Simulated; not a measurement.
# ReBr6Rb2, a composed functional: a self-consistent calculation at fixed positions

Program: an electronic-structure code (development build), plane waves with its own PAW datasets. The cell is a known structure type with other elements put in, at an estimated volume. It was generated, and needn't be a real material.

## Input

Lengths are in Å, energies in eV and positions fractional. Keys for the starting density, mixing and convergence are left out.

```yaml
crystal:
  lattice:
    - [0.0, 5.34008897, 5.34008897]
    - [5.34008897, 0.0, 5.34008897]
    - [5.34008897, 5.34008897, 0.0]
  atoms:
    - { symbol: Re, position: [0.0, 0.0, 0.0] }
    - { symbol: Br, position: [0.761, 0.239, 0.239] }
    - { symbol: Br, position: [0.239, 0.761, 0.239] }
    - { symbol: Br, position: [0.239, 0.761, 0.761] }
    - { symbol: Br, position: [0.761, 0.239, 0.761] }
    - { symbol: Br, position: [0.239, 0.239, 0.761] }
    - { symbol: Br, position: [0.761, 0.761, 0.239] }
    - { symbol: Rb, position: [0.25, 0.25, 0.25] }
    - { symbol: Rb, position: [0.75, 0.75, 0.75] }
kpoints:
  mp_grid: { grid: [3, 3, 3], shift: [0.0, 0.0, 0.0] }
magnetization:
  spin_polarized: false
scf:
  occupations: { method: fermi_dirac }
  lower_state_search: "off"
hamiltonian:
  pseudopotentials: { kind: paw }
  xc:
    exchange: { pbe: { weight: 1.0, kappa: 1.076, mu: 0.1452 } }
    correlation: pbe
basis:
  ecutwfc: 420
```

## Result

- Free energy: -33680.1124 eV per cell, -3742.2347 eV per atom (its zero depends on the PAW datasets)
- Energy extrapolated to zero smearing: -33679.9538 eV per cell
- Valence electrons: 75
- k-points at the start of the run: 4
- Spin: not polarised

Electrons near each atom are the smooth valence density's integral over a sphere (radii in Å: Re 1.40, Br 1.40, Rb 1.40). The spheres may overlap, only waves up to 11 Å⁻¹ are summed, and the values aren't ionic charges.

| Atom | Electrons |
|---|---|
| Re 1 | 13.39 |
| Br 2 | 6.08 |
| Br 3 | 6.08 |
| Br 4 | 6.08 |
| Br 5 | 6.08 |
| Br 6 | 6.08 |
| Br 7 | 6.08 |
| Rb 8 | 7.44 |
| Rb 9 | 7.44 |

Long-wave Fourier components of the smooth valence density, as its integral over the cell times exp(-iG·r), in electrons:

| h k l | d, Å | Re | Im |
|---|---|---|---|
| 0 0 1 | 6.166 | 15.1 | 0.00 |
| 0 1 0 | 6.166 | 15.1 | 0.00 |
| 1 0 0 | 6.166 | 15.1 | 0.00 |
| 1 1 1 | 6.166 | 15.1 | 0.00 |
| 0 1 1 | 5.340 | 9.40 | 0.00 |
| 1 0 1 | 5.340 | 9.40 | 0.00 |
| 1 1 0 | 5.340 | 9.40 | 0.00 |
| 0 1 -1 | 3.776 | 12.6 | 0.00 |
| 1 0 -1 | 3.776 | 12.6 | 0.00 |
| 1 1 2 | 3.776 | 12.6 | 0.00 |
| 1 2 1 | 3.776 | 12.6 | 0.00 |
| 1 -1 0 | 3.776 | 12.6 | 0.00 |
| 2 1 1 | 3.776 | 12.6 | 0.00 |
| 1 1 -1 | 3.220 | 8.26 | 0.00 |

This state isn't known to be the ground state.
